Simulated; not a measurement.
# As2EuMn2, PBE: a self-consistent calculation at fixed positions

Program: an electronic-structure code (development build), plane waves with its own PAW datasets. The cell is strained, with displaced atoms. It was generated, and needn't be a real material.

## Input

Lengths are in Å, energies in eV and positions fractional. Keys for the starting density, mixing and convergence are left out.

```yaml
crystal:
  lattice:
    - [2.121308, 3.670292, -0.005172]
    - [-2.168209, 3.69737, -0.025808]
    - [0.034778, -0.030145, 7.204248]
  atoms:
    - { symbol: As, position: [0.342725, 0.355827, 0.257459] }
    - { symbol: As, position: [0.696697, 0.615029, 0.735725] }
    - { symbol: Eu, position: [0.007768, 0.96197, 0.025251] }
    - { symbol: Mn, position: [0.339725, 0.293671, 0.633904] }
    - { symbol: Mn, position: [0.68419, 0.666146, 0.37063] }
kpoints:
  mp_grid: { grid: [5, 5, 3], shift: [0.0, 0.5, 0.5] }
magnetization:
  spin_polarized: false
scf:
  occupations: { method: fermi_dirac }
  lower_state_search: "off"
hamiltonian:
  pseudopotentials: { kind: paw }
  xc: pbe
basis:
  ecutwfc: 420
```

## Result

- Free energy: -26269.9654 eV per cell, -5253.9931 eV per atom (its zero depends on the PAW datasets)
- Energy extrapolated to zero smearing: -26269.3906 eV per cell
- Valence electrons: 77
- k-points at the start of the run: 38
- Spin: not polarised

Electrons near each atom are the smooth valence density's integral over a sphere (radii in Å: As 1.40, Eu 1.40, Mn 1.40). The spheres may overlap, only waves up to 11 Å⁻¹ are summed, and the values aren't ionic charges.

| Atom | Electrons |
|---|---|
| As 1 | 14.16 |
| As 2 | 14.09 |
| Eu 3 | 14.70 |
| Mn 4 | 14.17 |
| Mn 5 | 14.20 |

Long-wave Fourier components of the smooth valence density, as its integral over the cell times exp(-iG·r), in electrons:

| h k l | d, Å | Re | Im |
|---|---|---|---|
| 0 0 1 | 7.204 | -5.95 | -2.16 |
| 0 1 0 | 3.727 | -13.6 | 0.13 |
| 1 0 0 | 3.687 | -9.52 | 1.50 |
| 1 1 0 | 3.683 | -11.4 | 1.66 |
| 0 0 2 | 3.602 | -13.6 | -4.40 |
| 0 1 -1 | 3.327 | 17.0 | 3.92 |
| 0 1 1 | 3.294 | 16.5 | 1.51 |
| 1 1 -1 | 3.291 | 12.1 | 6.05 |
| 1 0 1 | 3.287 | 12.9 | -2.15 |
| 1 0 -1 | 3.276 | 22.4 | -1.27 |
| 1 1 1 | 3.269 | 27.4 | 0.00 |
| 0 1 -2 | 2.606 | 35.3 | 7.67 |
| 1 1 -2 | 2.586 | 2.32 | 2.32 |
| 1 0 2 | 2.582 | 2.20 | -2.18 |

This state isn't known to be the ground state.
